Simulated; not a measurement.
# Cu2S2Fe2O2, r2SCAN: a self-consistent calculation at fixed positions

Program: an electronic-structure code (development build), plane waves with its own PAW datasets. The cell is disordered. It was generated, and needn't be a real material.

## Input

Lengths are in Å, energies in eV and positions fractional. Keys for the starting density, mixing and convergence are left out.

```yaml
crystal:
  lattice:
    - [5.776806, -0.3251, -0.548806]
    - [-0.74773, 4.836477, 0.298045]
    - [0.273084, 0.503841, 5.194864]
  atoms:
    - { symbol: Cu, position: [0.593165, 0.574669, 0.283695] }
    - { symbol: Cu, position: [0.246436, 0.250053, 0.945813] }
    - { symbol: S, position: [0.813869, 0.396845, 0.791797] }
    - { symbol: S, position: [0.168584, 0.579886, 0.49049] }
    - { symbol: Fe, position: [0.952924, 0.03092, 0.457276] }
    - { symbol: Fe, position: [0.523081, 0.880231, 0.766017] }
    - { symbol: O, position: [0.055539, 0.745294, 0.979489] }
    - { symbol: O, position: [0.560308, 0.074595, 0.233232] }
kpoints:
  mp_grid: { grid: [3, 4, 4], shift: [0.0, 0.0, 0.5] }
magnetization:
  spin_polarized: false
scf:
  occupations: { method: fermi_dirac }
  lower_state_search: "off"
hamiltonian:
  pseudopotentials: { kind: paw }
  xc: r2scan
basis:
  ecutwfc: 500
```

## Result

- Free energy: -25166.3363 eV per cell, -3145.7920 eV per atom (its zero depends on the PAW datasets)
- Energy extrapolated to zero smearing: -25166.1478 eV per cell
- Valence electrons: 94
- k-points at the start of the run: 24
- Spin: not polarised

Electrons near each atom are the smooth valence density's integral over a sphere (radii in Å: Cu 1.40, S 1.32, Fe 1.40, O 0.95). The spheres may overlap, only waves up to 11 Å⁻¹ are summed, and the values aren't ionic charges.

| Atom | Electrons |
|---|---|
| Cu 1 | 17.93 |
| Cu 2 | 17.94 |
| S 3 | 4.93 |
| S 4 | 5.01 |
| Fe 5 | 14.82 |
| Fe 6 | 14.82 |
| O 7 | 5.32 |
| O 8 | 5.35 |

Long-wave Fourier components of the smooth valence density, as its integral over the cell times exp(-iG·r), in electrons:

| h k l | d, Å | Re | Im |
|---|---|---|---|
| 1 0 0 | 5.678 | -10.4 | -1.18 |
| 0 0 1 | 5.168 | 3.20 | -1.55 |
| 0 1 0 | 4.743 | 5.94 | -0.07 |
| 1 -1 0 | 4.082 | 22.1 | 9.74 |
| 1 0 -1 | 3.854 | -18.8 | -21.7 |
| 1 0 1 | 3.791 | 4.82 | -14.0 |
| 0 1 1 | 3.769 | -3.09 | 2.12 |
| 1 -1 -1 | 3.433 | 7.95 | 7.59 |
| 1 1 0 | 3.317 | -6.44 | -10.9 |
| 0 1 -1 | 3.272 | -7.36 | -22.4 |
| 1 -1 1 | 3.014 | -8.01 | -26.1 |
| 1 1 1 | 2.911 | -25.7 | -18.0 |
| 2 0 0 | 2.839 | 14.6 | -16.7 |
| 2 -1 0 | 2.696 | 4.49 | -10.6 |

This state isn't known to be the ground state.
